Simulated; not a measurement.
# Ta2O7Rb2Sr, a composed functional: a self-consistent calculation at fixed positions

Program: an electronic-structure code (development build), plane waves with its own PAW datasets. The cell is a slab in vacuum. It was generated, and needn't be a real material.

## Input

Lengths are in Å, energies in eV and positions fractional. Keys for the starting density, mixing and convergence are left out.

```yaml
crystal:
  lattice:
    - [11.620023, 0.0, 0.0]
    - [-0.75989, 4.02967, 0.0]
    - [0.0, 0.0, 20.66505418]
  atoms:
    - { symbol: Ta, position: [0.210316, 0.608404, 0.44805914] }
    - { symbol: Ta, position: [0.831906, 0.401786, 0.49732407] }
    - { symbol: O, position: [0.674991, 0.328502, 0.5254157] }
    - { symbol: O, position: [0.380433, 0.686437, 0.44057833] }
    - { symbol: O, position: [0.029939, 0.496965, 0.47089246] }
    - { symbol: O, position: [0.839291, 0.931051, 0.48847401] }
    - { symbol: O, position: [0.89402, 0.444966, 0.58867759] }
    - { symbol: O, position: [0.17659, 0.105102, 0.45799781] }
    - { symbol: O, position: [0.23219, 0.642592, 0.55800655] }
    - { symbol: Rb, position: [0.617585, 0.812362, 0.41132242] }
    - { symbol: Rb, position: [0.426094, 0.232014, 0.52413762] }
    - { symbol: Sr, position: [0.062871, 0.044743, 0.57470982] }
kpoints:
  mp_grid: { grid: [2, 5, 1], shift: [0.0, 0.0, 0.0] }
magnetization:
  spin_polarized: false
scf:
  occupations: { method: gaussian, width: 0.0824 }
  lower_state_search: "off"
hamiltonian:
  pseudopotentials: { kind: paw }
  xc:
    exchange: { pbe: { weight: 1.0, kappa: 0.878, mu: 0.1393 } }
    correlation: lda
efield:
  axis: 3
  dipole_correction: true
  amplitude: 0.138
basis:
  ecutwfc: 420
```

## Result

- Free energy: -33857.6354 eV per cell, -2821.4696 eV per atom (its zero depends on the PAW datasets)
- Energy extrapolated to zero smearing: -33857.6354 eV per cell
- Valence electrons: 96
- k-points at the start of the run: 6
- Spin: not polarised

Electrons near each atom are the smooth valence density's integral over a sphere (radii in Å: Ta 1.40, O 0.95, Rb 1.40, Sr 1.40). The spheres may overlap, only waves up to 11 Å⁻¹ are summed, and the values aren't ionic charges.

| Atom | Electrons |
|---|---|
| Ta 1 | 11.16 |
| Ta 2 | 11.49 |
| O 3 | 5.63 |
| O 4 | 5.65 |
| O 5 | 5.61 |
| O 6 | 5.70 |
| O 7 | 5.55 |
| O 8 | 5.67 |
| O 9 | 5.48 |
| Rb 10 | 7.46 |
| Rb 11 | 7.50 |
| Sr 12 | 7.92 |

Long-wave Fourier components of the smooth valence density, as the integral over the cell of the density times exp(-iG·r), in electrons:

| h k l | d, Å | Re | Im |
|---|---|---|---|
| 0 0 1 | 20.665 | -89.6 | -2.13 |
| 1 0 0 | 11.419 | 13.9 | -5.27 |
| 0 0 2 | 10.332 | 72.4 | 4.04 |
| 1 0 1 | 9.995 | -15.2 | 11.3 |
| 1 0 -1 | 9.995 | -10.9 | -1.74 |
| 1 0 2 | 7.662 | 15.2 | -13.4 |
| 1 0 -2 | 7.662 | 6.55 | 6.91 |
| 0 0 3 | 6.888 | -49.2 | -5.67 |
| 1 0 3 | 5.898 | -14.2 | 9.64 |
| 1 0 -3 | 5.898 | -1.41 | -8.82 |
| 2 0 0 | 5.709 | -11.9 | 1.31 |
| 2 0 1 | 5.503 | 7.57 | 1.33 |
| 2 0 -1 | 5.503 | 16.0 | -5.49 |
| 0 0 4 | 5.166 | 26.1 | 7.08 |

This state isn't known to be the ground state.
